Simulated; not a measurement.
# LaO3Mn, r2SCAN +U with spin-orbit coupling: a self-consistent calculation at fixed positions

Program: an electronic-structure code (development build), plane waves with its own PAW datasets. The cell is strained, with displaced atoms. It was generated, and needn't be a real material.

## Input

Lengths are in Å, energies in eV and positions fractional. Keys for the starting density, mixing and convergence are left out.

```yaml
crystal:
  lattice:
    - [3.910933, 0.015667, 0.064604]
    - [0.015667, 3.794443, -0.031533]
    - [0.064604, -0.031533, 3.976699]
  atoms:
    - { symbol: La, position: [0.939724, 0.944936, 0.065312] }
    - { symbol: O, position: [0.567542, 0.460404, 0.006914] }
    - { symbol: O, position: [0.008045, 0.535679, 0.444019] }
    - { symbol: O, position: [0.443812, 0.935297, 0.464196] }
    - { symbol: Mn, position: [0.500324, 0.451217, 0.435688], spin: 4.5, spin_axis: [0.99986, 0.00401, 0.01652] }
kpoints:
  mp_grid: { grid: [5, 5, 5], shift: [0.0, 0.0, 0.5] }
magnetization:
  noncollinear: true
  spin_orbit: true
scf:
  occupations: { method: fermi_dirac }
hamiltonian:
  pseudopotentials: { kind: paw_fr }
  xc: r2scan
  hubbard:
    projectors: all-electron-ortho-atomic
    sites: [{ species: Mn, l: d, u_eff: 6.68 }]
basis:
  ecutwfc: 500
```

## Result

- Free energy: -11861.3583 eV per cell, -2372.2717 eV per atom (its zero depends on the PAW datasets)
- Energy extrapolated to zero smearing: -11861.3508 eV per cell
- Valence electrons: 44
- k-points at the start of the run: 125
- Spin: spinor wavefunctions
- Total spin moment of the cell: about (4.0, 0.0, 0.1) μB

Electrons near each atom are the smooth valence density's integral over a sphere (radii in Å: La 1.40, O 0.95, Mn 1.40). The spheres may overlap, only waves up to 11 Å⁻¹ are summed, and the values aren't ionic charges. The spin moments are the program's own, under a smooth weight round each atom that overlaps its neighbours', so an atom can show some of a neighbour's spin and they needn't add up to the total.

| Atom | Electrons | Spin moment (x, y, z), μB |
|---|---|---|
| La 1 | 8.34 | 0.03, 0.00, 0.00 |
| O 2 | 5.87 | 0.40, 0.00, 0.01 |
| O 3 | 5.82 | 0.28, 0.00, 0.00 |
| O 4 | 5.81 | 0.34, 0.00, 0.01 |
| Mn 5 | 15.81 | 3.77, 0.01, 0.06 |

Eigenvalues of the Hubbard occupation matrices (spin and orbital together):

- Mn 5 3d: 0.05 0.06 0.07 0.14 0.17 0.75 0.88 0.98 0.99 1.00

Long-wave Fourier components of the smooth valence density, as the integral over the cell of the density times exp(-iG·r), in electrons:

| h k l | d, Å | Re | Im |
|---|---|---|---|
| 0 0 1 | 3.975 | -10.1 | -10.2 |
| 1 0 0 | 3.909 | -10.7 | 2.28 |
| 0 1 0 | 3.794 | -11.0 | 0.33 |
| 1 0 1 | 2.834 | 8.33 | 6.85 |
| 0 1 -1 | 2.767 | 7.49 | -2.94 |
| 1 0 -1 | 2.742 | 7.64 | 2.44 |
| 1 1 0 | 2.734 | 8.77 | 2.62 |
| 0 1 1 | 2.722 | 7.29 | 3.25 |
| 1 -1 0 | 2.711 | 7.39 | -6.01 |
| 1 -1 1 | 2.277 | 3.02 | -1.56 |
| 1 1 1 | 2.264 | 4.77 | -2.34 |
| 1 1 -1 | 2.241 | 2.07 | 1.99 |
| 1 -1 -1 | 2.204 | 5.17 | 2.63 |
| 0 0 2 | 1.987 | 14.2 | 7.42 |

This state isn't known to be the ground state.
